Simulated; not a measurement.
# Si2HoPt2, PBE: a self-consistent calculation at fixed positions

Program: an electronic-structure code (development build), plane waves with its own PAW datasets. The cell is a known structure type with other elements put in, at an estimated volume. It was generated, and needn't be a real material.

## Input

Lengths are in Å, energies in eV and positions fractional. Keys for the starting density, mixing and convergence are left out.

```yaml
crystal:
  lattice:
    - [0.0, 4.244205, 0.0]
    - [4.244205, 0.0, 0.0]
    - [2.122102, 2.122102, -4.862618]
  atoms:
    - { symbol: Si, position: [0.375, 0.375, 0.25] }
    - { symbol: Si, position: [0.625, 0.625, 0.75] }
    - { symbol: Ho, position: [0.0, 0.0, 0.0] }
    - { symbol: Pt, position: [0.75, 0.25, 0.5] }
    - { symbol: Pt, position: [0.25, 0.75, 0.5] }
kpoints:
  mp_grid: { grid: [5, 5, 4], shift: [0.5, 0.5, 0.5] }
magnetization:
  spin_polarized: false
scf:
  occupations: { method: fermi_dirac, width: 0.0182 }
  lower_state_search: "off"
hamiltonian:
  pseudopotentials: { kind: paw }
  xc: pbe
basis:
  ecutwfc: 420
```

## Result

- Free energy: -37639.0682 eV per cell, -7527.8136 eV per atom (its zero depends on the PAW datasets)
- Energy extrapolated to zero smearing: -37639.0412 eV per cell
- Valence electrons: 65
- k-points at the start of the run: 30
- Spin: not polarised

Electrons near each atom are the smooth valence density's integral over a sphere (radii in Å: Si 1.40, Ho 1.40, Pt 1.40). The spheres may overlap, only waves up to 11 Å⁻¹ are summed, and the values aren't ionic charges.

| Atom | Electrons |
|---|---|
| Si 1 | 3.79 |
| Si 2 | 3.79 |
| Ho 3 | 18.92 |
| Pt 4 | 17.22 |
| Pt 5 | 17.22 |

Long-wave Fourier components of the smooth valence density, as its integral over the cell times exp(-iG·r), in electrons:

| h k l | d, Å | Re | Im |
|---|---|---|---|
| 0 0 1 | 4.863 | -12.0 | 0.00 |
| 0 1 0 | 3.890 | 13.1 | 0.00 |
| 0 1 1 | 3.890 | 13.1 | 0.00 |
| 1 0 0 | 3.890 | 13.1 | 0.00 |
| 1 0 1 | 3.890 | 13.1 | 0.00 |
| 1 1 1 | 3.001 | -6.07 | 0.00 |
| 1 -1 0 | 3.001 | -6.07 | 0.00 |
| 0 1 -1 | 2.576 | 12.9 | 0.00 |
| 1 0 -1 | 2.576 | 12.9 | 0.00 |
| 0 1 2 | 2.576 | 12.9 | 0.00 |
| 1 0 2 | 2.576 | 12.9 | 0.00 |
| 1 1 0 | 2.554 | 30.3 | 0.00 |
| 1 1 2 | 2.554 | 30.3 | 0.00 |
| 1 -1 1 | 2.554 | 30.3 | 0.00 |

This state isn't known to be the ground state.
